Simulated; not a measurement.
# Sn2Ca2O6, Hartree-Fock: a self-consistent calculation at fixed positions

Program: an electronic-structure code (development build), plane waves with its own PAW datasets. The cell is strained, with displaced atoms. It was generated, and needn't be a real material.

## Input

Lengths are in Å, energies in eV and positions fractional. Keys for the starting density, mixing and convergence are left out.

```yaml
crystal:
  lattice:
    - [2.464258, -1.746484, -4.623308]
    - [0.016717, 3.12619, -4.663326]
    - [3.48188, 1.794321, 4.633725]
  atoms:
    - { symbol: Sn, position: [0.164497, 0.142017, 0.463135] }
    - { symbol: Sn, position: [0.858721, 0.856322, 0.531671] }
    - { symbol: Ca, position: [0.381994, 0.37117, 0.121324] }
    - { symbol: Ca, position: [0.619764, 0.636607, 0.883923] }
    - { symbol: O, position: [0.589487, 0.980635, 0.725106] }
    - { symbol: O, position: [0.220772, 0.529094, 0.73126] }
    - { symbol: O, position: [0.984663, 0.199631, 0.716526] }
    - { symbol: O, position: [0.439306, 0.066827, 0.295052] }
    - { symbol: O, position: [0.797026, 0.439657, 0.318401] }
    - { symbol: O, position: [0.017941, 0.784211, 0.273025] }
kpoints:
  mp_grid: { grid: [2, 2, 2], shift: [0, 0, 0] }
magnetization:
  spin_polarized: false
scf:
  occupations: { method: fermi_dirac }
hamiltonian:
  pseudopotentials: { kind: paw }
  xc: hf
basis:
  ecutwfc: 420
```

## Result

The hybrid ran on the mesh above. Its free energy and density were then corrected to a 4×4×4 mesh, by adding the change that a PBE run showed between the two meshes.

- Free energy: -18892.1162 eV per cell, -1889.2116 eV per atom (its zero depends on the PAW datasets)
- Valence electrons: 84
- k-points at the start of the run: 8
- Spin: not polarised

Electrons near each atom are the smooth valence density's integral over a sphere (radii in Å: Sn 1.40, Ca 1.40, O 0.95). The spheres may overlap, only waves up to 11 Å⁻¹ are summed, and the values aren't ionic charges.

| Atom | Electrons |
|---|---|
| Sn 1 | 12.71 |
| Sn 2 | 12.69 |
| Ca 3 | 8.56 |
| Ca 4 | 8.39 |
| O 5 | 5.89 |
| O 6 | 5.86 |
| O 7 | 5.90 |
| O 8 | 5.91 |
| O 9 | 5.90 |
| O 10 | 5.91 |

Long-wave Fourier components of the smooth valence density, as its integral over the cell times exp(-iG·r), in electrons:

| h k l | d, Å | Re | Im |
|---|---|---|---|
| 0 0 1 | 5.100 | -17.5 | 0.09 |
| 1 1 -1 | 4.640 | 3.99 | 0.53 |
| 0 1 0 | 4.583 | 5.94 | -2.26 |
| 1 0 0 | 4.484 | 4.95 | -0.14 |
| 1 1 0 | 4.080 | -11.6 | 3.16 |
| 0 1 -1 | 4.049 | -13.1 | 1.26 |
| 1 0 -1 | 4.044 | -13.2 | -0.65 |
| 1 1 -2 | 3.019 | -19.3 | -1.65 |
| 0 1 1 | 3.000 | -19.6 | 1.84 |
| 1 0 1 | 2.946 | -19.6 | -0.52 |
| 1 2 -1 | 2.807 | 15.7 | -4.42 |
| 2 1 -1 | 2.759 | 9.26 | -0.82 |
| 1 -1 0 | 2.726 | 15.7 | -0.78 |
| 1 0 -2 | 2.587 | 8.14 | 1.29 |

This state isn't known to be the ground state.
